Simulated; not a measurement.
# Co2Lu2P2, PBE: a self-consistent calculation at fixed positions

Program: an electronic-structure code (development build), plane waves with its own PAW datasets. The cell is a known structure type with other elements put in, then strained and with its atoms displaced. It was generated, and needn't be a real material.

## Input

Lengths are in Å, energies in eV and positions fractional. Keys for the starting density, mixing and convergence are left out.

```yaml
crystal:
  lattice:
    - [4.08343, -0.000505, -0.001123]
    - [-0.000505, 4.080909, 0.000985]
    - [-0.001833, 0.001607, 6.645649]
  atoms:
    - { symbol: Co, position: [0.016975, 0.987759, 0.990203], spin: 3.0 }
    - { symbol: Co, position: [0.522025, 0.501351, 0.000148], spin: 3.0 }
    - { symbol: Lu, position: [0.503068, 0.997036, 0.767928] }
    - { symbol: Lu, position: [0.984161, 0.490503, 0.265174] }
    - { symbol: P, position: [0.516848, 0.018469, 0.227104] }
    - { symbol: P, position: [0.026609, 0.526774, 0.760521] }
kpoints:
  mp_grid: { grid: [5, 5, 3], shift: [0.0, 0.5, 0.0] }
magnetization:
  spin_polarized: true
scf:
  occupations: { method: fermi_dirac }
hamiltonian:
  pseudopotentials: { kind: paw }
  xc: pbe
basis:
  ecutwfc: 420
```

## Result

- Free energy: -41232.2579 eV per cell, -6872.0430 eV per atom (its zero depends on the PAW datasets)
- Energy extrapolated to zero smearing: -41232.2276 eV per cell
- Valence electrons: 94
- k-points at the start of the run: 38
- Spin: collinear
- Total spin moment of the cell: about 1.9 μB

Electrons near each atom are the smooth valence density's integral over a sphere (radii in Å: Co 1.39, Lu 1.40, P 1.39). The spheres may overlap, only waves up to 11 Å⁻¹ are summed, and the values aren't ionic charges. The spin moments are the program's own, from other spheres that don't overlap.

| Atom | Electrons | Spin moment, μB |
|---|---|---|
| Co 1 | 16.93 | 0.97 |
| Co 2 | 16.92 | 0.97 |
| Lu 3 | 23.20 | -0.04 |
| Lu 4 | 22.98 | -0.04 |
| P 5 | 4.60 | 0.07 |
| P 6 | 4.57 | 0.07 |

Long-wave Fourier components of the smooth valence density, as its integral over the cell times exp(-iG·r), in electrons:

| h k l | d, Å | Re | Im |
|---|---|---|---|
| 0 0 1 | 6.646 | 33.1 | 0.98 |
| 1 0 0 | 4.083 | -0.09 | 2.65 |
| 0 1 0 | 4.081 | 0.04 | 0.57 |
| 1 0 -1 | 3.480 | -6.27 | 31.7 |
| 0 1 1 | 3.478 | 1.78 | 34.5 |
| 1 0 1 | 3.478 | -1.77 | -31.1 |
| 0 1 -1 | 3.477 | 6.19 | -31.9 |
| 0 0 2 | 3.323 | -13.6 | 8.81 |
| 1 -1 0 | 2.887 | -12.3 | -3.95 |
| 1 1 0 | 2.886 | -11.8 | -3.92 |
| 1 -1 -1 | 2.649 | 23.8 | -4.31 |
| 1 1 -1 | 2.647 | 25.5 | -2.36 |
| 1 1 1 | 2.647 | 20.2 | -1.21 |
| 1 -1 1 | 2.647 | 21.6 | -2.85 |

This state isn't known to be the ground state.
